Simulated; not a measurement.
# P2Eu2Au2, r2SCANh: a self-consistent calculation at fixed positions

Program: an electronic-structure code (development build), plane waves with its own PAW datasets. The cell is strained, with displaced atoms. It was generated, and needn't be a real material.

## Input

Lengths are in Å, energies in eV and positions fractional. Keys for the starting density, mixing and convergence are left out.

```yaml
crystal:
  lattice:
    - [4.26792, 0.020015, 0.065583]
    - [-2.116627, 3.685099, -0.06641]
    - [0.12557, -0.074326, 8.294401]
  atoms:
    - { symbol: P, position: [0.334029, 0.675135, 0.24992] }
    - { symbol: P, position: [0.661701, 0.327746, 0.752812] }
    - { symbol: Eu, position: [0.003933, 0.008742, 0.005473], spin: 7.0 }
    - { symbol: Eu, position: [0.990774, 0.000889, 0.505339], spin: 7.0 }
    - { symbol: Au, position: [0.334527, 0.673116, 0.758813] }
    - { symbol: Au, position: [0.672705, 0.336852, 0.247583] }
kpoints:
  mp_grid: { grid: [3, 3, 1], shift: [0, 0, 0] }
magnetization:
  spin_polarized: true
scf:
  occupations: { method: cold, width: 0.0131 }
hamiltonian:
  pseudopotentials: { kind: paw }
  xc: r2scanh
basis:
  ecutwfc: 500
```

## Result

The hybrid ran on the mesh above. Its free energy and density were then corrected to a 5×5×2 mesh, by adding the change that an r2SCAN run showed between the two meshes.

- Free energy: -45407.6591 eV per cell, -7567.9432 eV per atom (its zero depends on the PAW datasets)
- Valence electrons: 82
- k-points at the start of the run: 5
- Spin: collinear
- Total spin moment of the cell: about 14.0 μB

Electrons near each atom are the smooth valence density's integral over a sphere (radii in Å: P 1.39, Eu 1.40, Au 1.40). The spheres may overlap, only waves up to 11 Å⁻¹ are summed, and the values aren't ionic charges. The spin moments are the program's own, from other spheres that don't overlap.

| Atom | Electrons | Spin moment, μB |
|---|---|---|
| P 1 | 4.72 | -0.07 |
| P 2 | 4.72 | -0.08 |
| Eu 3 | 14.85 | 6.86 |
| Eu 4 | 14.83 | 6.87 |
| Au 5 | 18.10 | -0.04 |
| Au 6 | 18.10 | -0.04 |

Long-wave Fourier components of the smooth valence density, as the integral over the cell of the density times exp(-iG·r), in electrons:

| h k l | d, Å | Re | Im |
|---|---|---|---|
| 0 0 1 | 8.290 | 1.34 | -0.04 |
| 0 0 2 | 4.145 | -10.6 | -0.40 |
| 1 0 0 | 3.710 | 6.81 | 0.65 |
| 0 1 0 | 3.695 | 6.95 | -0.25 |
| 1 -1 0 | 3.679 | 5.79 | 0.89 |
| 1 0 1 | 3.409 | 18.2 | -1.88 |
| 1 -1 1 | 3.408 | -18.7 | -0.05 |
| 0 1 -1 | 3.398 | 18.0 | -0.77 |
| 1 0 -1 | 3.365 | -19.0 | -0.73 |
| 0 1 1 | 3.352 | -18.8 | 0.57 |
| 1 -1 -1 | 3.319 | 17.5 | 0.15 |
| 1 -1 2 | 2.801 | 30.1 | -0.70 |
| 1 0 2 | 2.789 | 31.7 | -1.70 |
| 0 1 -2 | 2.783 | 31.6 | 0.80 |

This state isn't known to be the ground state. The atoms' spin moments are those before the correction to the finer mesh.
